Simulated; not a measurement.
# CoO3La, r2SCAN: a self-consistent calculation at fixed positions

Program: an electronic-structure code (development build), plane waves with its own PAW datasets. The cell is a known structure type with other elements put in, at an estimated volume. It was generated, and needn't be a real material.

## Input

Lengths are in Å, energies in eV and positions fractional. Keys for the starting density, mixing and convergence are left out.

```yaml
crystal:
  lattice:
    - [3.97277169, 0.0, 0.0]
    - [0.0, 3.97277169, 0.0]
    - [0.0, 0.0, 3.97277169]
  atoms:
    - { symbol: Co, position: [0.0, 0.0, 0.0], spin: 3.0 }
    - { symbol: O, position: [0.5, 0.0, 0.0] }
    - { symbol: O, position: [0.0, 0.5, 0.0] }
    - { symbol: O, position: [0.0, 0.0, 0.5] }
    - { symbol: La, position: [0.5, 0.5, 0.5] }
kpoints:
  mp_grid: { grid: [5, 5, 5], shift: [0.5, 0.5, 0.5] }
magnetization:
  spin_polarized: true
scf:
  occupations: { method: gaussian, width: 0.0104 }
hamiltonian:
  pseudopotentials: { kind: paw }
  xc: r2scan
basis:
  ecutwfc: 500
```

## Result

- Free energy: -13106.3661 eV per cell, -2621.2732 eV per atom (its zero depends on the PAW datasets)
- Energy extrapolated to zero smearing: -13106.3661 eV per cell
- Valence electrons: 46
- k-points at the start of the run: 63 (the crystal's symmetry wasn't imposed)
- Spin: collinear
- Total spin moment of the cell: about 2.1 μB

Electrons near each atom are the smooth valence density's integral over a sphere (radii in Å: Co 1.39, O 0.95, La 1.40). The spheres may overlap, only waves up to 11 Å⁻¹ are summed, and the values aren't ionic charges. The spin moments are the program's own, from other spheres that don't overlap.

| Atom | Electrons | Spin moment, μB |
|---|---|---|
| Co 1 | 17.06 | 1.94 |
| O 2 | 5.68 | 0.00 |
| O 3 | 5.68 | 0.00 |
| O 4 | 5.68 | 0.00 |
| La 5 | 7.99 | 0.00 |

Long-wave Fourier components of the smooth valence density, as its integral over the cell times exp(-iG·r), in electrons:

| h k l | d, Å | Re | Im |
|---|---|---|---|
| 0 0 1 | 3.973 | 13.3 | 0.00 |
| 0 1 0 | 3.973 | 13.3 | 0.00 |
| 1 0 0 | 3.973 | 13.3 | 0.00 |
| 0 1 1 | 2.809 | 11.2 | 0.00 |
| 0 1 -1 | 2.809 | 11.1 | 0.00 |
| 1 0 1 | 2.809 | 11.1 | 0.00 |
| 1 0 -1 | 2.809 | 11.2 | 0.00 |
| 1 1 0 | 2.809 | 11.1 | 0.00 |
| 1 -1 0 | 2.809 | 11.2 | 0.00 |
| 1 1 1 | 2.294 | -2.43 | 0.00 |
| 1 1 -1 | 2.294 | -2.43 | 0.00 |
| 1 -1 1 | 2.294 | -2.43 | 0.00 |
| 1 -1 -1 | 2.294 | -2.40 | 0.00 |
| 0 0 2 | 1.986 | 19.8 | 0.00 |

This state isn't known to be the ground state.
